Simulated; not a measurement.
# Am2Br2O2, r2SCAN: a self-consistent calculation at fixed positions

Program: an electronic-structure code (development build), plane waves with its own PAW datasets. The cell matches entry 1530991 of the Crystallography Open Database, at 1.001 times its volume per atom.

## Input

Lengths are in Å, energies in eV and positions fractional. Keys for the starting density, mixing and convergence are left out.

```yaml
crystal:
  lattice:
    - [3.983022, 0.0, 0.0]
    - [0.0, 3.983022, 0.0]
    - [0.0, 0.0, 7.645963]
  atoms:
    - { symbol: Am, position: [0.0, 0.5, 0.1789] }
    - { symbol: Am, position: [0.5, 0.0, 0.8211] }
    - { symbol: Br, position: [0.0, 0.5, 0.6183] }
    - { symbol: Br, position: [0.5, 0.0, 0.3817] }
    - { symbol: O, position: [0.0, 0.0, 0.0] }
    - { symbol: O, position: [0.5, 0.5, 0.0] }
kpoints:
  mp_grid: { grid: [5, 5, 3], shift: [0.5, 0.5, 0.5] }
magnetization:
  spin_polarized: false
scf:
  occupations: { method: fermi_dirac }
  lower_state_search: "off"
hamiltonian:
  pseudopotentials: { kind: paw }
  xc: r2scan
basis:
  ecutwfc: 500
```

## Result

- Free energy: -37966.2099 eV per cell, -6327.7017 eV per atom (its zero depends on the PAW datasets)
- Energy extrapolated to zero smearing: -37965.9399 eV per cell
- Valence electrons: 60
- k-points at the start of the run: 12
- Spin: not polarised

Electrons near each atom are the smooth valence density's integral over a sphere (radii in Å: Am 1.40, Br 1.40, O 0.95). The spheres may overlap, only waves up to 11 Å⁻¹ are summed, and the values aren't ionic charges.

| Atom | Electrons |
|---|---|
| Am 1 | 14.24 |
| Am 2 | 14.24 |
| Br 3 | 6.16 |
| Br 4 | 6.16 |
| O 5 | 5.67 |
| O 6 | 5.67 |

Long-wave Fourier components of the smooth valence density, as the integral over the cell of the density times exp(-iG·r), in electrons:

| h k l | d, Å | Re | Im |
|---|---|---|---|
| 0 0 1 | 7.646 | 15.5 | 0.00 |
| 0 0 2 | 3.823 | -2.50 | 0.00 |
| 0 1 1 | 3.533 | 0.00 | 13.1 |
| 0 1 -1 | 3.533 | 0.00 | -13.1 |
| 1 0 1 | 3.533 | 0.00 | -13.1 |
| 1 0 -1 | 3.533 | 0.00 | 13.1 |
| 1 1 0 | 2.816 | -12.4 | 0.00 |
| 1 -1 0 | 2.816 | -12.4 | 0.00 |
| 0 1 2 | 2.758 | 0.00 | 16.9 |
| 0 1 -2 | 2.758 | 0.00 | -16.9 |
| 1 0 2 | 2.758 | 0.00 | -16.9 |
| 1 0 -2 | 2.758 | 0.00 | 16.9 |
| 1 1 1 | 2.643 | 5.16 | 0.00 |
| 1 1 -1 | 2.643 | 5.16 | 0.00 |

A later search on this cell and these settings reached a state 110 meV per atom lower, so the state above isn't the ground state.
